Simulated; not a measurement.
# Te4Na4K4, r2SCAN: a self-consistent calculation at fixed positions

Program: an electronic-structure code (development build), plane waves with its own PAW datasets. The cell is a crystal's, with a point defect. It was generated, and needn't be a real material.

## Input

Lengths are in Å, energies in eV and positions fractional. Keys for the starting density, mixing and convergence are left out.

```yaml
crystal:
  lattice:
    - [8.511959, 0.238402, -0.053939]
    - [0.14364, 5.08494, -0.048584]
    - [-0.058649, -0.087677, 9.026255]
  atoms:
    - { symbol: Te, position: [0.265746, 0.210896, 0.883485] }
    - { symbol: Te, position: [0.209312, 0.72787, 0.396955] }
    - { symbol: Te, position: [0.825546, 0.23151, 0.609968] }
    - { symbol: Na, position: [0.735154, 0.734367, 0.100539] }
    - { symbol: K, position: [0.021509, 0.171508, 0.165604] }
    - { symbol: K, position: [0.490984, 0.78355, 0.70654] }
    - { symbol: K, position: [0.507242, 0.198374, 0.350811] }
    - { symbol: K, position: [0.958882, 0.770365, 0.792879] }
    - { symbol: Na, position: [0.152524, 0.251772, 0.569776] }
    - { symbol: Te, position: [0.349382, 0.767945, 0.086499] }
    - { symbol: Na, position: [0.649717, 0.313545, 0.911828] }
    - { symbol: Na, position: [0.832803, 0.750679, 0.438042] }
kpoints:
  mp_grid: { grid: [2, 4, 2], shift: [0.5, 0.5, 0.0] }
magnetization:
  spin_polarized: false
scf:
  occupations: { method: methfessel_paxton, width: 0.0158 }
  lower_state_search: "off"
hamiltonian:
  pseudopotentials: { kind: paw }
  xc: r2scan
basis:
  ecutwfc: 500
```

## Result

- Free energy: -40110.5845 eV per cell, -3342.5487 eV per atom (its zero depends on the PAW datasets)
- Energy extrapolated to zero smearing: -40110.5845 eV per cell
- Valence electrons: 136
- k-points at the start of the run: 8
- Spin: not polarised

Electrons near each atom are the smooth valence density's integral over a sphere (radii in Å: Te 1.40, Na 1.40, K 1.40). The spheres may overlap, only waves up to 11 Å⁻¹ are summed, and the values aren't ionic charges.

| Atom | Electrons |
|---|---|
| Te 1 | 14.16 |
| Te 2 | 14.17 |
| Te 3 | 14.26 |
| Na 4 | 8.34 |
| K 5 | 7.85 |
| K 6 | 7.85 |
| K 7 | 7.83 |
| K 8 | 7.88 |
| Na 9 | 8.38 |
| Te 10 | 14.07 |
| Na 11 | 8.25 |
| Na 12 | 8.30 |

Long-wave Fourier components of the smooth valence density, as the integral over the cell of the density times exp(-iG·r), in electrons:

| h k l | d, Å | Re | Im |
|---|---|---|---|
| 0 0 1 | 9.024 | -1.73 | 4.75 |
| 1 0 0 | 8.501 | 3.50 | -11.6 |
| 1 0 -1 | 6.226 | -8.50 | -10.3 |
| 1 0 1 | 6.151 | -24.1 | -4.19 |
| 0 1 0 | 5.078 | 8.47 | 1.61 |
| 0 0 2 | 4.512 | 12.2 | 0.42 |
| 1 1 0 | 4.471 | 5.83 | -9.74 |
| 0 1 -1 | 4.462 | -20.5 | 2.20 |
| 0 1 1 | 4.391 | 22.0 | 1.89 |
| 1 -1 0 | 4.256 | -2.97 | 0.78 |
| 2 0 0 | 4.251 | -24.7 | 10.3 |
| 1 1 -1 | 4.043 | -8.36 | -4.99 |
| 1 0 -2 | 4.006 | -14.3 | 4.49 |
| 1 1 1 | 3.971 | -0.94 | -16.7 |

This state isn't known to be the ground state.
